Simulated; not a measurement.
# N2H11B3, r2SCAN: a self-consistent calculation at fixed positions

Program: an electronic-structure code (development build), plane waves with its own PAW datasets. The cell is a crystal's, with a point defect. It was generated, and needn't be a real material.

## Input

Lengths are in Å, energies in eV and positions fractional. Keys for the starting density, mixing and convergence are left out.

```yaml
crystal:
  lattice:
    - [5.58661, 0.125083, 0.042346]
    - [0.113305, 5.018621, 0.059324]
    - [0.039136, 0.060525, 5.048142]
  atoms:
    - { symbol: "N", position: [0.021877, 0.237649, 0.319471] }
    - { symbol: "N", position: [0.503982, 0.7727, 0.806086] }
    - { symbol: H, position: [0.990195, 0.46683, 0.332131] }
    - { symbol: H, position: [0.510305, 0.543816, 0.829438] }
    - { symbol: H, position: [0.132474, 0.143404, 0.40087] }
    - { symbol: H, position: [0.334674, 0.855448, 0.869823] }
    - { symbol: B, position: [0.867615, 0.15429, 0.384954] }
    - { symbol: H, position: [0.626169, 0.852795, 0.893239] }
    - { symbol: B, position: [0.002017, 0.200462, 0.989484] }
    - { symbol: B, position: [0.501738, 0.830141, 0.494117] }
    - { symbol: H, position: [0.00035, 0.954926, 0.95819] }
    - { symbol: H, position: [0.506315, 0.034496, 0.410546] }
    - { symbol: H, position: [0.174789, 0.259139, 0.895378] }
    - { symbol: H, position: [0.307268, 0.725118, 0.399486] }
    - { symbol: H, position: [0.818181, 0.265085, 0.885174] }
    - { symbol: H, position: [0.686873, 0.731863, 0.395142] }
kpoints:
  mp_grid: { grid: [3, 4, 4], shift: [0.0, 0.5, 0.5] }
magnetization:
  spin_polarized: false
scf:
  occupations: { method: fermi_dirac, width: 0.051 }
  lower_state_search: "off"
hamiltonian:
  pseudopotentials: { kind: paw }
  xc: r2scan
basis:
  ecutwfc: 500
```

## Result

- Free energy: -1405.0044 eV per cell, -87.8128 eV per atom (its zero depends on the PAW datasets)
- Energy extrapolated to zero smearing: -1405.0044 eV per cell
- Valence electrons: 30
- k-points at the start of the run: 24
- Spin: not polarised

Electrons near each atom are the smooth valence density's integral over a sphere (radii in Å: N 1.02, H 0.66, B 1.15). The spheres may overlap, only waves up to 11 Å⁻¹ are summed, and the values aren't ionic charges.

| Atom | Electrons |
|---|---|
| N 1 | 6.10 |
| N 2 | 5.53 |
| H 3 | 0.66 |
| H 4 | 0.73 |
| H 5 | 1.27 |
| H 6 | 0.87 |
| B 7 | 4.78 |
| H 8 | 1.13 |
| B 9 | 3.62 |
| B 10 | 3.68 |
| H 11 | 0.77 |
| H 12 | 0.88 |
| H 13 | 0.86 |
| H 14 | 0.73 |
| H 15 | 0.80 |
| H 16 | 0.78 |

Long-wave Fourier components of the smooth valence density, as its integral over the cell times exp(-iG·r), in electrons:

| h k l | d, Å | Re | Im |
|---|---|---|---|
| 1 0 0 | 5.582 | 1.09 | 0.77 |
| 0 0 1 | 5.047 | -1.65 | -0.86 |
| 0 1 0 | 5.014 | 5.42 | -1.21 |
| 1 1 0 | 3.816 | 0.19 | -14.0 |
| 1 0 1 | 3.771 | 0.91 | -8.51 |
| 1 0 -1 | 3.717 | 0.75 | 7.30 |
| 1 -1 0 | 3.650 | -0.24 | 14.5 |
| 0 1 1 | 3.599 | -7.75 | -0.36 |
| 0 1 -1 | 3.516 | 6.36 | 0.31 |
| 1 1 1 | 3.085 | 1.65 | 0.11 |
| 1 1 -1 | 3.004 | 1.01 | 0.05 |
| 1 -1 -1 | 2.968 | 1.58 | -0.69 |
| 1 -1 1 | 2.947 | 2.21 | -1.08 |
| 2 0 0 | 2.791 | 8.78 | -0.61 |

This state isn't known to be the ground state.
